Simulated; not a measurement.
# Pd2Te, RPBE with spin-orbit coupling: a self-consistent calculation at fixed positions

Program: an electronic-structure code (development build), plane waves with its own PAW datasets. The cell is a known structure type with other elements put in, then strained and with its atoms displaced. It was generated, and needn't be a real material.

## Input

Lengths are in Å, energies in eV and positions fractional. Keys for the starting density, mixing and convergence are left out.

```yaml
crystal:
  lattice:
    - [-0.001691, -0.004755, 4.290513]
    - [3.007353, -0.006113, -0.001187]
    - [1.495351, 4.51165, -2.150859]
  atoms:
    - { symbol: Pd, position: [0.415822, 0.612683, 0.763705] }
    - { symbol: Pd, position: [0.654716, 0.372257, 0.317] }
    - { symbol: Te, position: [0.009147, 0.968158, 0.000372] }
kpoints:
  mp_grid: { grid: [5, 6, 4], shift: [0.5, 0.0, 0.5] }
magnetization:
  noncollinear: true
  spin_orbit: true
scf:
  occupations: { method: fermi_dirac }
hamiltonian:
  pseudopotentials: { kind: paw_fr }
  xc: rpbe
basis:
  ecutwfc: 420
```

## Result

- Free energy: -20956.6150 eV per cell, -6985.5383 eV per atom (its zero depends on the PAW datasets)
- Energy extrapolated to zero smearing: -20956.5892 eV per cell
- Valence electrons: 52
- k-points at the start of the run: 60
- Spin: spinor wavefunctions, with every site's spin moment under 0.01 μB

Electrons near each atom are the smooth valence density's integral over a sphere (radii in Å: Pd 1.40, Te 1.40). The spheres may overlap, only waves up to 11 Å⁻¹ are summed, and the values aren't ionic charges.

| Atom | Electrons |
|---|---|
| Pd 1 | 17.30 |
| Pd 2 | 17.22 |
| Te 3 | 14.08 |

Long-wave Fourier components of the smooth valence density, as its integral over the cell times exp(-iG·r), in electrons:

| h k l | d, Å | Re | Im |
|---|---|---|---|
| 0 0 1 | 4.512 | 7.46 | 1.17 |
| 1 0 -1 | 3.878 | -3.92 | -1.11 |
| 1 0 0 | 3.872 | -8.42 | 3.79 |
| 0 1 0 | 2.857 | -7.56 | 1.00 |
| 0 1 1 | 2.850 | -3.43 | 4.31 |
| 1 0 -2 | 2.466 | 24.7 | 4.61 |
| 1 -1 -1 | 2.464 | 26.3 | -2.23 |
| 1 1 0 | 2.462 | 26.7 | -2.29 |
| 1 0 1 | 2.461 | 21.3 | -7.51 |
| 0 0 2 | 2.256 | -7.55 | 8.05 |
| 1 1 -1 | 2.165 | 3.76 | 0.75 |
| 1 -1 0 | 2.164 | 7.51 | -2.01 |
| 1 -1 -2 | 2.160 | 0.17 | -3.17 |
| 1 1 1 | 2.157 | 4.16 | 2.00 |

This state isn't known to be the ground state.
